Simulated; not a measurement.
# Pd4As4S4, r2SCAN: a self-consistent calculation at fixed positions

Program: an electronic-structure code (development build), plane waves with its own PAW datasets. The cell is strained, with displaced atoms. It was generated, and needn't be a real material.

## Input

Lengths are in Å, energies in eV and positions fractional. Keys for the starting density, mixing and convergence are left out.

```yaml
crystal:
  lattice:
    - [6.02528, -0.021576, 0.004648]
    - [-0.021576, 5.963703, -0.019628]
    - [0.004648, -0.019628, 6.012403]
  atoms:
    - { symbol: Pd, position: [0.007598, 0.993812, 0.039096] }
    - { symbol: Pd, position: [0.553072, 0.007219, 0.474345] }
    - { symbol: Pd, position: [0.470684, 0.496241, 0.002509] }
    - { symbol: Pd, position: [0.982672, 0.527251, 0.515865] }
    - { symbol: As, position: [0.611084, 0.613311, 0.618803] }
    - { symbol: As, position: [0.908553, 0.407883, 0.137677] }
    - { symbol: As, position: [0.063602, 0.885207, 0.379436] }
    - { symbol: As, position: [0.377889, 0.098986, 0.890774] }
    - { symbol: S, position: [0.407364, 0.399726, 0.367214] }
    - { symbol: S, position: [0.092685, 0.600076, 0.899266] }
    - { symbol: S, position: [0.863587, 0.129756, 0.590857] }
    - { symbol: S, position: [0.60407, 0.91949, 0.155083] }
kpoints:
  mp_grid: { grid: [3, 3, 3], shift: [0.0, 0.5, 0.0] }
magnetization:
  spin_polarized: false
scf:
  occupations: { method: methfessel_paxton, width: 0.1355 }
  lower_state_search: "off"
hamiltonian:
  pseudopotentials: { kind: paw }
  xc: r2scan
basis:
  ecutwfc: 500
```

## Result

- Free energy: -51025.7380 eV per cell, -4252.1448 eV per atom (its zero depends on the PAW datasets)
- Energy extrapolated to zero smearing: -51025.7381 eV per cell
- Valence electrons: 156
- k-points at the start of the run: 14
- Spin: not polarised

Electrons near each atom are the smooth valence density's integral over a sphere (radii in Å: Pd 1.40, As 1.40, S 1.32). The spheres may overlap, only waves up to 11 Å⁻¹ are summed, and the values aren't ionic charges.

| Atom | Electrons |
|---|---|
| Pd 1 | 17.55 |
| Pd 2 | 17.93 |
| Pd 3 | 17.41 |
| Pd 4 | 17.60 |
| As 5 | 14.15 |
| As 6 | 14.21 |
| As 7 | 14.43 |
| As 8 | 14.02 |
| S 9 | 5.41 |
| S 10 | 5.54 |
| S 11 | 5.62 |
| S 12 | 5.75 |

Long-wave Fourier components of the smooth valence density, as its integral over the cell times exp(-iG·r), in electrons:

| h k l | d, Å | Re | Im |
|---|---|---|---|
| 1 0 0 | 6.025 | 3.97 | 5.92 |
| 0 0 1 | 6.012 | -1.37 | -9.06 |
| 0 1 0 | 5.963 | -0.46 | 3.46 |
| 1 0 1 | 4.259 | 0.67 | -33.6 |
| 1 -1 0 | 4.254 | 2.06 | -14.1 |
| 1 0 -1 | 4.253 | -3.76 | 2.89 |
| 0 1 -1 | 4.248 | 0.48 | -9.45 |
| 1 1 0 | 4.223 | -2.58 | -3.68 |
| 0 1 1 | 4.220 | -0.75 | -22.2 |
| 1 -1 1 | 3.482 | 25.8 | 3.85 |
| 1 -1 -1 | 3.463 | 23.1 | -6.66 |
| 1 1 -1 | 3.462 | 19.1 | 4.58 |
| 1 1 1 | 3.450 | 28.0 | -13.9 |
| 2 0 0 | 3.013 | 58.5 | 0.56 |

This state isn't known to be the ground state.
